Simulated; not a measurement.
# Cr4Sc4O8, PBE +U: a self-consistent calculation at fixed positions

Program: an electronic-structure code (development build), plane waves with its own PAW datasets. The cell is a known structure type with other elements put in, at an estimated volume. It was generated, and needn't be a real material.

## Input

Lengths are in Å, energies in eV and positions fractional. Keys for the starting density, mixing and convergence are left out.

```yaml
crystal:
  lattice:
    - [4.86758936, 2.81042332, 0.0]
    - [1.62249599, 2.81042332, 11.51048637]
    - [3.24509337, 0.0, 11.51048637]
  atoms:
    - { symbol: Cr, position: [0.04165, 0.62505, 0.62495] }
    - { symbol: Cr, position: [0.54165, 0.12505, 0.12495] }
    - { symbol: Cr, position: [0.4583, 0.875, 0.875] }
    - { symbol: Cr, position: [0.9583, 0.375, 0.375] }
    - { symbol: Sc, position: [0.0, 0.0, 0.0] }
    - { symbol: Sc, position: [0.5, 0.5, 0.5] }
    - { symbol: Sc, position: [0.25, 0.75, 0.75] }
    - { symbol: Sc, position: [0.75, 0.25, 0.25] }
    - { symbol: O, position: [0.121935, 0.544765, 0.544665] }
    - { symbol: O, position: [0.621935, 0.044765, 0.044665] }
    - { symbol: O, position: [0.038585, 0.294715, 0.294715] }
    - { symbol: O, position: [0.538585, 0.794715, 0.794715] }
    - { symbol: O, position: [0.461365, 0.205335, 0.205235] }
    - { symbol: O, position: [0.961365, 0.705335, 0.705235] }
    - { symbol: O, position: [0.378065, 0.955335, 0.955235] }
    - { symbol: O, position: [0.878065, 0.455335, 0.455235] }
kpoints:
  mp_grid: { grid: [4, 6, 6], shift: [0.0, 0.0, 0.0] }
magnetization:
  spin_polarized: true
scf:
  occupations: { method: fermi_dirac, width: 0.0621 }
hamiltonian:
  pseudopotentials: { kind: paw }
  xc: pbe
  hubbard:
    projectors: all-electron-ortho-atomic
    sites: [{ species: Cr, l: d, u_eff: 3.78 }]
total_charge: -2
basis:
  ecutwfc: 420
```

## Result

- Free energy: -26582.2499 eV per cell, -1661.3906 eV per atom (its zero depends on the PAW datasets)
- Energy extrapolated to zero smearing: -26582.2283 eV per cell
- Valence electrons: 150
- k-points at the start of the run: 76 (the crystal's symmetry wasn't imposed)
- Spin: collinear
- Total spin moment of the cell: about 0.0 μB

Electrons near each atom are the smooth valence density's integral over a sphere (radii in Å: Cr 1.40, Sc 1.40, O 0.95). The spheres may overlap, only waves up to 11 Å⁻¹ are summed, and the values aren't ionic charges. The spin moments are the program's own, from other spheres that don't overlap.

| Atom | Electrons | Spin moment, μB |
|---|---|---|
| Cr 1 | 13.85 | 2.87 |
| Cr 2 | 13.85 | -2.87 |
| Cr 3 | 13.85 | -2.87 |
| Cr 4 | 13.85 | 2.87 |
| Sc 5 | 10.09 | 0.01 |
| Sc 6 | 10.09 | -0.01 |
| Sc 7 | 10.09 | 0.00 |
| Sc 8 | 10.09 | 0.00 |
| O 9 | 5.83 | -0.01 |
| O 10 | 5.83 | 0.01 |
| O 11 | 5.83 | -0.01 |
| O 12 | 5.83 | 0.01 |
| O 13 | 5.83 | 0.01 |
| O 14 | 5.83 | -0.01 |
| O 15 | 5.83 | 0.01 |
| O 16 | 5.83 | -0.01 |

Long-wave Fourier components of the smooth valence density, as its integral over the cell times exp(-iG·r), in electrons:

| h k l | d, Å | Re | Im |
|---|---|---|---|
| 0 2 2 | 5.755 | 6.26 | 0.00 |
| 0 4 4 | 2.878 | 39.6 | 0.00 |
| 1 1 0 | 2.810 | -11.4 | 0.00 |
| 1 0 1 | 2.810 | -11.4 | -0.01 |
| 2 1 1 | 2.810 | -11.4 | -0.01 |
| 1 0 -1 | 2.730 | -46.2 | 0.00 |
| 1 2 1 | 2.730 | 46.2 | 0.00 |
| 1 1 2 | 2.730 | 46.2 | 0.01 |
| 1 -1 0 | 2.730 | -46.2 | -0.01 |
| 2 0 0 | 2.730 | 46.2 | 0.01 |
| 2 2 2 | 2.730 | -46.2 | -0.01 |
| 1 -1 -2 | 2.525 | 31.3 | 0.01 |
| 1 3 2 | 2.525 | 31.3 | 0.00 |
| 1 2 3 | 2.525 | 31.3 | 0.00 |

This state isn't known to be the ground state.
